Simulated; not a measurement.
# Zr4Se8, PBE with spin-orbit coupling: a self-consistent calculation at fixed positions

Program: an electronic-structure code (development build), plane waves with its own PAW datasets. The cell is a known structure type with other elements put in, then strained and with its atoms displaced. It was generated, and needn't be a real material.

## Input

Lengths are in Å, energies in eV and positions fractional. Keys for the starting density, mixing and convergence are left out.

```yaml
crystal:
  lattice:
    - [6.853554, 0.017974, -0.040727]
    - [0.018146, 6.921117, 0.018537]
    - [1.120844, 0.021715, 6.91186]
  atoms:
    - { symbol: Zr, position: [0.009113, 0.964416, 0.997454] }
    - { symbol: Zr, position: [0.023743, 0.509644, 0.492564] }
    - { symbol: Zr, position: [0.503114, 0.463066, 0.980929] }
    - { symbol: Zr, position: [0.50446, 0.00202, 0.498483] }
    - { symbol: Se, position: [0.17749, 0.209555, 0.209187] }
    - { symbol: Se, position: [0.802492, 0.733919, 0.292715] }
    - { symbol: Se, position: [0.792738, 0.793359, 0.783912] }
    - { symbol: Se, position: [0.193772, 0.287042, 0.721091] }
    - { symbol: Se, position: [0.296372, 0.73866, 0.199187] }
    - { symbol: Se, position: [0.734472, 0.243128, 0.273829] }
    - { symbol: Se, position: [0.705004, 0.231666, 0.782369] }
    - { symbol: Se, position: [0.277765, 0.758574, 0.702617] }
kpoints:
  mp_grid: { grid: [3, 3, 3], shift: [0.5, 0.5, 0.0] }
magnetization:
  noncollinear: true
  spin_orbit: true
scf:
  occupations: { method: cold, width: 0.1844 }
hamiltonian:
  pseudopotentials: { kind: paw_fr }
  xc: pbe
basis:
  ecutwfc: 420
```

## Result

- Free energy: -60502.1619 eV per cell, -5041.8468 eV per atom (its zero depends on the PAW datasets)
- Energy extrapolated to zero smearing: -60502.1619 eV per cell
- Valence electrons: 176
- k-points at the start of the run: 14
- Spin: spinor wavefunctions, with every site's spin moment under 0.01 μB

Electrons near each atom are the smooth valence density's integral over a sphere (radii in Å: Zr 1.40, Se 1.40). The spheres may overlap, only waves up to 11 Å⁻¹ are summed, and the values aren't ionic charges.

| Atom | Electrons |
|---|---|
| Zr 1 | 9.82 |
| Zr 2 | 9.72 |
| Zr 3 | 9.80 |
| Zr 4 | 9.73 |
| Se 5 | 14.99 |
| Se 6 | 15.01 |
| Se 7 | 15.02 |
| Se 8 | 15.00 |
| Se 9 | 14.97 |
| Se 10 | 14.96 |
| Se 11 | 15.09 |
| Se 12 | 15.06 |

Long-wave Fourier components of the smooth valence density, as its integral over the cell times exp(-iG·r), in electrons:

| h k l | d, Å | Re | Im |
|---|---|---|---|
| 0 1 0 | 6.921 | 4.92 | 0.71 |
| 0 0 1 | 6.918 | 1.32 | 1.15 |
| 1 0 0 | 6.772 | 7.79 | -0.31 |
| 1 0 1 | 5.262 | 0.62 | -4.41 |
| 0 1 1 | 4.906 | 2.80 | -2.20 |
| 0 1 -1 | 4.880 | 1.87 | -3.19 |
| 1 1 0 | 4.851 | 3.70 | 6.22 |
| 1 -1 0 | 4.830 | -3.10 | 4.38 |
| 1 0 -1 | 4.505 | -1.96 | 3.69 |
| 1 1 1 | 4.204 | 19.1 | -0.78 |
| 1 -1 1 | 4.174 | 25.7 | -2.86 |
| 1 -1 -1 | 3.776 | 33.4 | -3.71 |
| 1 1 -1 | 3.774 | 42.7 | 1.70 |
| 0 2 0 | 3.461 | -64.4 | 4.26 |

This state isn't known to be the ground state.
